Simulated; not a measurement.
# Sm4Sb4Te4, PBE +U: a self-consistent calculation at fixed positions

Program: an electronic-structure code (development build), plane waves with its own PAW datasets. The cell is a known structure type with other elements put in, at an estimated volume. It was generated, and needn't be a real material.

## Input

Lengths are in Å, energies in eV and positions fractional. Keys for the starting density, mixing and convergence are left out.

```yaml
crystal:
  lattice:
    - [7.836605, 0.0, 0.0]
    - [0.0, 4.199239, 0.0]
    - [0.0, 0.0, 10.2777]
  atoms:
    - { symbol: Sm, position: [0.22726, 0.25, 0.34182] }
    - { symbol: Sm, position: [0.27274, 0.75, 0.84182] }
    - { symbol: Sm, position: [0.72726, 0.25, 0.15818] }
    - { symbol: Sm, position: [0.77274, 0.75, 0.65818] }
    - { symbol: Sb, position: [0.09371, 0.25, 0.03897] }
    - { symbol: Sb, position: [0.40629, 0.75, 0.53897] }
    - { symbol: Sb, position: [0.59371, 0.25, 0.46103] }
    - { symbol: Sb, position: [0.90629, 0.75, 0.96103] }
    - { symbol: Te, position: [0.08757, 0.25, 0.6491] }
    - { symbol: Te, position: [0.41243, 0.75, 0.1491] }
    - { symbol: Te, position: [0.58757, 0.25, 0.8509] }
    - { symbol: Te, position: [0.91243, 0.75, 0.3509] }
kpoints:
  mp_grid: { grid: [3, 4, 2], shift: [0.0, 0.0, 0.5] }
magnetization:
  spin_polarized: false
scf:
  occupations: { method: fermi_dirac }
hamiltonian:
  pseudopotentials: { kind: paw }
  xc: pbe
  hubbard:
    projectors: all-electron-ortho-atomic
    sites: [{ species: Sm, l: f, u: 5.01, j: 0.7 }]
basis:
  ecutwfc: 420
```

## Result

- Free energy: -86827.2768 eV per cell, -7235.6064 eV per atom (its zero depends on the PAW datasets)
- Energy extrapolated to zero smearing: -86827.0586 eV per cell
- Valence electrons: 188
- k-points at the start of the run: 6
- Spin: not polarised

Electrons near each atom are the smooth valence density's integral over a sphere (radii in Å: Sm 1.40, Sb 1.40, Te 1.40). The spheres may overlap, only waves up to 11 Å⁻¹ are summed, and the values aren't ionic charges.

| Atom | Electrons |
|---|---|
| Sm 1 | 13.78 |
| Sm 2 | 13.78 |
| Sm 3 | 13.78 |
| Sm 4 | 13.78 |
| Sb 5 | 13.28 |
| Sb 6 | 13.28 |
| Sb 7 | 13.28 |
| Sb 8 | 13.28 |
| Te 9 | 14.16 |
| Te 10 | 14.16 |
| Te 11 | 14.16 |
| Te 12 | 14.16 |

Eigenvalues of the Hubbard occupation matrices (for one spin):

- Sm 1 4f: 0.00 0.00 0.01 0.01 0.94 0.95 0.95
- Sm 2 4f: 0.00 0.00 0.01 0.01 0.94 0.95 0.95
- Sm 3 4f: 0.00 0.00 0.01 0.01 0.94 0.95 0.95
- Sm 4 4f: 0.00 0.00 0.01 0.01 0.94 0.95 0.95

Long-wave Fourier components of the smooth valence density, as the integral over the cell of the density times exp(-iG·r), in electrons:

| h k l | d, Å | Re | Im |
|---|---|---|---|
| 1 0 1 | 6.232 | 9.55 | 0.00 |
| 1 0 -1 | 6.232 | 9.55 | 0.00 |
| 0 0 2 | 5.139 | 7.07 | 0.00 |
| 1 0 2 | 4.297 | 5.65 | 0.00 |
| 1 0 -2 | 4.297 | -5.65 | 0.00 |
| 2 0 0 | 3.918 | -4.21 | 0.00 |
| 0 1 1 | 3.887 | -9.60 | 0.00 |
| 0 1 -1 | 3.887 | 9.60 | 0.00 |
| 2 0 1 | 3.661 | 12.7 | 0.00 |
| 2 0 -1 | 3.661 | -12.7 | 0.00 |
| 1 1 1 | 3.482 | 13.1 | 0.00 |
| 1 1 -1 | 3.482 | 13.1 | 0.00 |
| 1 -1 1 | 3.482 | -13.1 | 0.00 |
| 1 -1 -1 | 3.482 | -13.1 | 0.00 |

This state isn't known to be the ground state. Spin polarisation was switched off, and a magnetic state may lie much lower.
